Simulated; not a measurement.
# BaHo2NiO5, a composed functional: a self-consistent calculation at fixed positions

Program: an electronic-structure code (development build), plane waves with its own PAW datasets. The cell is a known structure type with other elements put in, at an estimated volume. It was generated, and needn't be a real material.

## Input

Lengths are in Å, energies in eV and positions fractional. Keys for the starting density, mixing and convergence are left out.

```yaml
crystal:
  lattice:
    - [0.0, 5.692445, 0.0]
    - [3.735479, 0.0, 0.0]
    - [1.867739, 2.846222, -5.50623]
  atoms:
    - { symbol: Ba, position: [0.5, 0.5, 0.0] }
    - { symbol: Ho, position: [0.20323, 0.70323, 0.59354] }
    - { symbol: Ho, position: [0.79677, 0.29677, 0.40646] }
    - { symbol: Ni, position: [0.0, 0.0, 0.0] }
    - { symbol: O, position: [0.3897, 0.1504, 0.6992] }
    - { symbol: O, position: [0.9111, 0.1504, 0.6992] }
    - { symbol: O, position: [0.6103, 0.8496, 0.3008] }
    - { symbol: O, position: [0.0889, 0.8496, 0.3008] }
    - { symbol: O, position: [0.0, 0.5, 0.0] }
kpoints:
  mp_grid: { grid: [4, 5, 3], shift: [0.5, 0.5, 0.5] }
magnetization:
  spin_polarized: false
scf:
  occupations: { method: fermi_dirac }
  lower_state_search: "off"
hamiltonian:
  pseudopotentials: { kind: paw }
  xc: { exchange: { pbe: 0.39, b88: 0.61 }, correlation: pbesol }
basis:
  ecutwfc: 420
```

## Result

- Free energy: -37380.2204 eV per cell, -4153.3578 eV per atom (its zero depends on the PAW datasets)
- Energy extrapolated to zero smearing: -37379.5493 eV per cell
- Valence electrons: 100
- k-points at the start of the run: 30
- Spin: not polarised

Electrons near each atom are the smooth valence density's integral over a sphere (radii in Å: Ba 1.40, Ho 1.40, Ni 1.38, O 0.95). The spheres may overlap, only waves up to 11 Å⁻¹ are summed, and the values aren't ionic charges.

| Atom | Electrons |
|---|---|
| Ba 1 | 7.38 |
| Ho 2 | 19.22 |
| Ho 3 | 19.22 |
| Ni 4 | 18.22 |
| O 5 | 5.68 |
| O 6 | 5.68 |
| O 7 | 5.68 |
| O 8 | 5.68 |
| O 9 | 5.80 |

Long-wave Fourier components of the smooth valence density, as its integral over the cell times exp(-iG·r), in electrons:

| h k l | d, Å | Re | Im |
|---|---|---|---|
| 0 0 1 | 5.506 | -8.05 | 0.00 |
| 1 0 0 | 5.057 | 26.0 | 0.00 |
| 1 0 1 | 5.057 | 26.0 | 0.00 |
| 0 1 0 | 3.538 | 8.01 | 0.00 |
| 0 1 1 | 3.538 | 8.01 | 0.00 |
| 1 1 1 | 3.123 | -13.9 | 0.00 |
| 1 -1 0 | 3.123 | -13.9 | 0.00 |
| 1 0 2 | 3.085 | -7.92 | 0.00 |
| 1 0 -1 | 3.085 | -7.92 | 0.00 |
| 2 0 1 | 2.846 | 29.3 | 0.00 |
| 0 0 2 | 2.753 | 16.2 | 0.00 |
| 1 1 2 | 2.716 | 32.2 | 0.00 |
| 1 1 0 | 2.716 | 32.2 | 0.00 |
| 1 -1 1 | 2.716 | 32.2 | 0.00 |

This state isn't known to be the ground state.
